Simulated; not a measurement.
# B4Er2C4, PBE: a self-consistent calculation at fixed positions

Program: an electronic-structure code (development build), plane waves with its own PAW datasets. The cell is strained, with displaced atoms. It was generated, and needn't be a real material.

## Input

Lengths are in Å, energies in eV and positions fractional. Keys for the starting density, mixing and convergence are left out.

```yaml
crystal:
  lattice:
    - [5.332, -0.00333, 0.001445]
    - [-0.00333, 5.314732, 0.000515]
    - [0.00095, 0.000338, 3.482183]
  atoms:
    - { symbol: B, position: [0.357226, 0.84446, 0.469734] }
    - { symbol: B, position: [0.164521, 0.369157, 0.467658] }
    - { symbol: B, position: [0.657683, 0.149807, 0.499243] }
    - { symbol: B, position: [0.871016, 0.625361, 0.516165] }
    - { symbol: Er, position: [0.989885, 0.99511, 0.987944] }
    - { symbol: Er, position: [0.519603, 0.491532, 0.945097] }
    - { symbol: C, position: [0.168775, 0.680049, 0.496368] }
    - { symbol: C, position: [0.347316, 0.166152, 0.499597] }
    - { symbol: C, position: [0.824316, 0.328455, 0.467368] }
    - { symbol: C, position: [0.67418, 0.832107, 0.513423] }
kpoints:
  mp_grid: { grid: [4, 4, 5], shift: [0.5, 0.5, 0.5] }
magnetization:
  spin_polarized: false
scf:
  occupations: { method: fermi_dirac }
hamiltonian:
  pseudopotentials: { kind: paw }
  xc: pbe
basis:
  ecutwfc: 420
```

## Result

- Free energy: -25801.3868 eV per cell, -2580.1387 eV per atom (its zero depends on the PAW datasets)
- Energy extrapolated to zero smearing: -25800.8746 eV per cell
- Valence electrons: 72
- k-points at the start of the run: 40
- Spin: not polarised

Electrons near each atom are the smooth valence density's integral over a sphere (radii in Å: B 1.15, Er 1.40, C 1.06). The spheres may overlap, only waves up to 11 Å⁻¹ are summed, and the values aren't ionic charges.

| Atom | Electrons |
|---|---|
| B 1 | 3.93 |
| B 2 | 3.61 |
| B 3 | 4.16 |
| B 4 | 3.83 |
| Er 5 | 20.17 |
| Er 6 | 20.25 |
| C 7 | 4.50 |
| C 8 | 4.25 |
| C 9 | 4.48 |
| C 10 | 4.20 |

Long-wave Fourier components of the smooth valence density, as its integral over the cell times exp(-iG·r), in electrons:

| h k l | d, Å | Re | Im |
|---|---|---|---|
| 1 0 0 | 5.332 | -0.19 | 3.66 |
| 0 1 0 | 5.315 | -0.18 | -0.34 |
| 1 -1 0 | 3.767 | 26.8 | -2.72 |
| 1 1 0 | 3.762 | 28.2 | 1.07 |
| 0 0 1 | 3.482 | 13.2 | 5.74 |
| 1 0 1 | 2.916 | 0.10 | -1.53 |
| 1 0 -1 | 2.915 | 2.07 | 6.42 |
| 0 1 1 | 2.913 | 0.44 | -3.83 |
| 0 1 -1 | 2.912 | 1.29 | 3.11 |
| 2 0 0 | 2.666 | 20.3 | -1.18 |
| 0 2 0 | 2.657 | 20.8 | 2.29 |
| 1 -1 1 | 2.557 | 29.7 | 4.57 |
| 1 -1 -1 | 2.557 | 27.9 | -7.41 |
| 1 1 1 | 2.556 | 27.7 | 4.84 |

This state isn't known to be the ground state.
